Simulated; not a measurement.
# Te6Pd4Ti2, PBE: a self-consistent calculation at fixed positions

Program: an electronic-structure code (development build), plane waves with its own PAW datasets. The cell is a known structure type with other elements put in, at an estimated volume. It was generated, and needn't be a real material.

## Input

Lengths are in Å, energies in eV and positions fractional. Keys for the starting density, mixing and convergence are left out.

```yaml
crystal:
  lattice:
    - [0.0, 3.984141, 0.0]
    - [9.900641, -1.992071, 0.0]
    - [0.730051, 0.0, -7.064585]
  atoms:
    - { symbol: Te, position: [0.418, 0.836, 0.86962] }
    - { symbol: Te, position: [0.582, 0.164, 0.13038] }
    - { symbol: Te, position: [0.08798, 0.17596, 0.67275] }
    - { symbol: Te, position: [0.91202, 0.82404, 0.32725] }
    - { symbol: Pd, position: [0.95531, 0.91062, 0.6541] }
    - { symbol: Pd, position: [0.04469, 0.08938, 0.3459] }
    - { symbol: Pd, position: [0.28681, 0.57362, 0.92889] }
    - { symbol: Pd, position: [0.71319, 0.42638, 0.07111] }
    - { symbol: Ti, position: [0.35326, 0.70652, 0.5601] }
    - { symbol: Ti, position: [0.64674, 0.29348, 0.4399] }
    - { symbol: Te, position: [0.24751, 0.49502, 0.2908] }
    - { symbol: Te, position: [0.75249, 0.50498, 0.7092] }
kpoints:
  mp_grid: { grid: [5, 2, 3], shift: [0.5, 0.5, 0.5] }
magnetization:
  spin_polarized: false
scf:
  occupations: { method: fermi_dirac }
  lower_state_search: "off"
hamiltonian:
  pseudopotentials: { kind: paw }
  xc: pbe
basis:
  ecutwfc: 420
```

## Result

- Free energy: -74775.6751 eV per cell, -6231.3063 eV per atom (its zero depends on the PAW datasets)
- Energy extrapolated to zero smearing: -74775.5533 eV per cell
- Valence electrons: 192
- k-points at the start of the run: 15
- Spin: not polarised

Electrons near each atom are the smooth valence density's integral over a sphere (radii in Å: Te 1.40, Pd 1.40, Ti 1.40). The spheres may overlap, only waves up to 11 Å⁻¹ are summed, and the values aren't ionic charges.

| Atom | Electrons |
|---|---|
| Te 1 | 14.24 |
| Te 2 | 14.24 |
| Te 3 | 14.23 |
| Te 4 | 14.23 |
| Pd 5 | 17.55 |
| Pd 6 | 17.55 |
| Pd 7 | 17.56 |
| Pd 8 | 17.56 |
| Ti 9 | 10.86 |
| Ti 10 | 10.86 |
| Te 11 | 14.22 |
| Te 12 | 14.22 |

Long-wave Fourier components of the smooth valence density, as its integral over the cell times exp(-iG·r), in electrons:

| h k l | d, Å | Re | Im |
|---|---|---|---|
| 0 1 0 | 9.848 | -8.84 | 0.00 |
| 0 0 1 | 7.065 | -9.94 | 0.00 |
| 0 1 1 | 6.042 | -49.1 | 0.00 |
| 0 1 -1 | 5.480 | -1.43 | 0.00 |
| 0 2 0 | 4.924 | 12.9 | 0.00 |
| 0 2 1 | 4.250 | 11.0 | 0.00 |
| 1 0 0 | 3.905 | 9.56 | 0.00 |
| 1 -1 0 | 3.905 | 9.55 | 0.00 |
| 0 2 -1 | 3.858 | 19.9 | 0.00 |
| 0 0 2 | 3.532 | -13.2 | 0.00 |
| 1 0 1 | 3.447 | -24.4 | 0.00 |
| 1 -1 -1 | 3.447 | -24.4 | 0.00 |
| 0 1 2 | 3.439 | -31.6 | 0.00 |
| 1 1 0 | 3.406 | 44.7 | 0.00 |

This state isn't known to be the ground state.
